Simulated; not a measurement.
# Rb2I6Pt, PBE: a self-consistent calculation at fixed positions

Program: an electronic-structure code (development build), plane waves with its own PAW datasets. The cell is disordered. It was generated, and needn't be a real material.

## Input

Lengths are in Å, energies in eV and positions fractional. Keys for the starting density, mixing and convergence are left out.

```yaml
crystal:
  lattice:
    - [6.607477, 0.188776, -2.133896]
    - [-0.251284, 6.515059, 0.608534]
    - [-0.000829, -0.4144, 8.369725]
  atoms:
    - { symbol: Rb, position: [0.15727, 0.500342, 0.584132] }
    - { symbol: Rb, position: [0.154149, 0.556193, 0.081881] }
    - { symbol: I, position: [0.648103, 0.766615, 0.851565] }
    - { symbol: I, position: [0.692057, 0.260278, 0.776424] }
    - { symbol: I, position: [0.300995, 0.013247, 0.455233] }
    - { symbol: I, position: [0.178529, 0.990459, 0.791082] }
    - { symbol: I, position: [0.767191, 0.97495, 0.497655] }
    - { symbol: I, position: [0.908357, 0.056472, 0.139193] }
    - { symbol: Pt, position: [0.461329, 0.094051, 0.14664] }
kpoints:
  mp_grid: { grid: [3, 3, 3], shift: [0.5, 0.5, 0.5] }
magnetization:
  spin_polarized: false
scf:
  occupations: { method: fermi_dirac }
  lower_state_search: "off"
hamiltonian:
  pseudopotentials: { kind: paw }
  xc: pbe
basis:
  ecutwfc: 420
```

## Result

- Free energy: -64135.4865 eV per cell, -7126.1652 eV per atom (its zero depends on the PAW datasets)
- Energy extrapolated to zero smearing: -64135.3823 eV per cell
- Valence electrons: 138
- k-points at the start of the run: 14
- Spin: not polarised

Electrons near each atom are the smooth valence density's integral over a sphere (radii in Å: Rb 1.40, I 1.40, Pt 1.40). The spheres may overlap, only waves up to 11 Å⁻¹ are summed, and the values aren't ionic charges.

| Atom | Electrons |
|---|---|
| Rb 1 | 7.43 |
| Rb 2 | 7.43 |
| I 3 | 15.04 |
| I 4 | 15.03 |
| I 5 | 15.01 |
| I 6 | 15.05 |
| I 7 | 15.02 |
| I 8 | 15.00 |
| Pt 9 | 16.59 |

Long-wave Fourier components of the smooth valence density, as the integral over the cell of the density times exp(-iG·r), in electrons:

| h k l | d, Å | Re | Im |
|---|---|---|---|
| 0 0 1 | 7.967 | 5.53 | 13.4 |
| 1 0 0 | 6.606 | -5.92 | 5.55 |
| 0 1 0 | 6.540 | 58.7 | -9.69 |
| 1 0 -1 | 6.086 | 7.82 | 9.56 |
| 0 1 1 | 5.140 | -14.5 | -11.7 |
| 0 1 -1 | 4.974 | 1.20 | 9.46 |
| 1 -1 0 | 4.709 | -6.92 | -0.37 |
| 1 1 0 | 4.588 | -3.46 | 5.18 |
| 1 -1 -1 | 4.569 | -3.13 | -4.06 |
| 1 0 1 | 4.457 | -12.1 | 4.93 |
| 1 1 -1 | 4.349 | -11.5 | -13.0 |
| 1 0 -2 | 3.997 | 10.9 | 4.15 |
| 0 0 2 | 3.984 | -3.44 | -5.81 |
| 1 1 1 | 3.685 | 18.0 | 7.61 |

This state isn't known to be the ground state.
